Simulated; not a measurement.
# Ta2Bi4, r2SCAN: a self-consistent calculation at fixed positions

Program: an electronic-structure code (development build), plane waves with its own PAW datasets. The cell is a known structure type with other elements put in, then strained and with its atoms displaced. It was generated, and needn't be a real material.

## Input

Lengths are in Å, energies in eV and positions fractional. Keys for the starting density, mixing and convergence are left out.

```yaml
crystal:
  lattice:
    - [-0.013857, 4.603189, 4.493746]
    - [4.283758, 0.056616, 4.423273]
    - [4.143671, 4.392629, 0.196703]
  atoms:
    - { symbol: Ta, position: [0.013109, 0.005467, 0.020628] }
    - { symbol: Ta, position: [0.267711, 0.270991, 0.21054] }
    - { symbol: Bi, position: [0.644984, 0.663723, 0.589475] }
    - { symbol: Bi, position: [0.128675, 0.626694, 0.637843] }
    - { symbol: Bi, position: [0.605091, 0.619514, 0.154133] }
    - { symbol: Bi, position: [0.622652, 0.103884, 0.650952] }
kpoints:
  mp_grid: { grid: [4, 4, 4], shift: [0.0, 0.0, 0.0] }
magnetization:
  spin_polarized: false
scf:
  occupations: { method: fermi_dirac }
  lower_state_search: "off"
hamiltonian:
  pseudopotentials: { kind: paw }
  xc: r2scan
basis:
  ecutwfc: 500
```

## Result

- Free energy: -69523.3622 eV per cell, -11587.2270 eV per atom (its zero depends on the PAW datasets)
- Energy extrapolated to zero smearing: -69523.2669 eV per cell
- Valence electrons: 86
- k-points at the start of the run: 36
- Spin: not polarised

Electrons near each atom are the smooth valence density's integral over a sphere (radii in Å: Ta 1.40, Bi 1.40). The spheres may overlap, only waves up to 11 Å⁻¹ are summed, and the values aren't ionic charges.

| Atom | Electrons |
|---|---|
| Ta 1 | 10.66 |
| Ta 2 | 10.66 |
| Bi 3 | 12.93 |
| Bi 4 | 12.91 |
| Bi 5 | 12.97 |
| Bi 6 | 12.95 |

Long-wave Fourier components of the smooth valence density, as its integral over the cell times exp(-iG·r), in electrons:

| h k l | d, Å | Re | Im |
|---|---|---|---|
| 1 0 0 | 5.123 | -7.87 | 5.35 |
| 1 1 1 | 5.105 | -7.00 | -8.94 |
| 0 1 0 | 5.027 | -4.78 | 8.94 |
| 0 0 1 | 4.810 | -5.17 | 3.95 |
| 1 0 1 | 4.461 | 1.09 | -3.13 |
| 1 1 0 | 4.353 | -3.17 | 1.86 |
| 0 1 1 | 4.217 | 0.64 | -2.57 |
| 2 1 1 | 3.216 | 13.8 | 1.29 |
| 1 -1 0 | 3.123 | 13.4 | 2.58 |
| 1 2 1 | 3.077 | 13.4 | -1.45 |
| 0 1 -1 | 3.024 | 12.0 | -8.84 |
| 1 1 2 | 3.010 | 12.1 | -2.68 |
| 1 0 -1 | 2.983 | 12.1 | -6.08 |
| 2 0 1 | 2.737 | 17.0 | 12.1 |

This state isn't known to be the ground state.
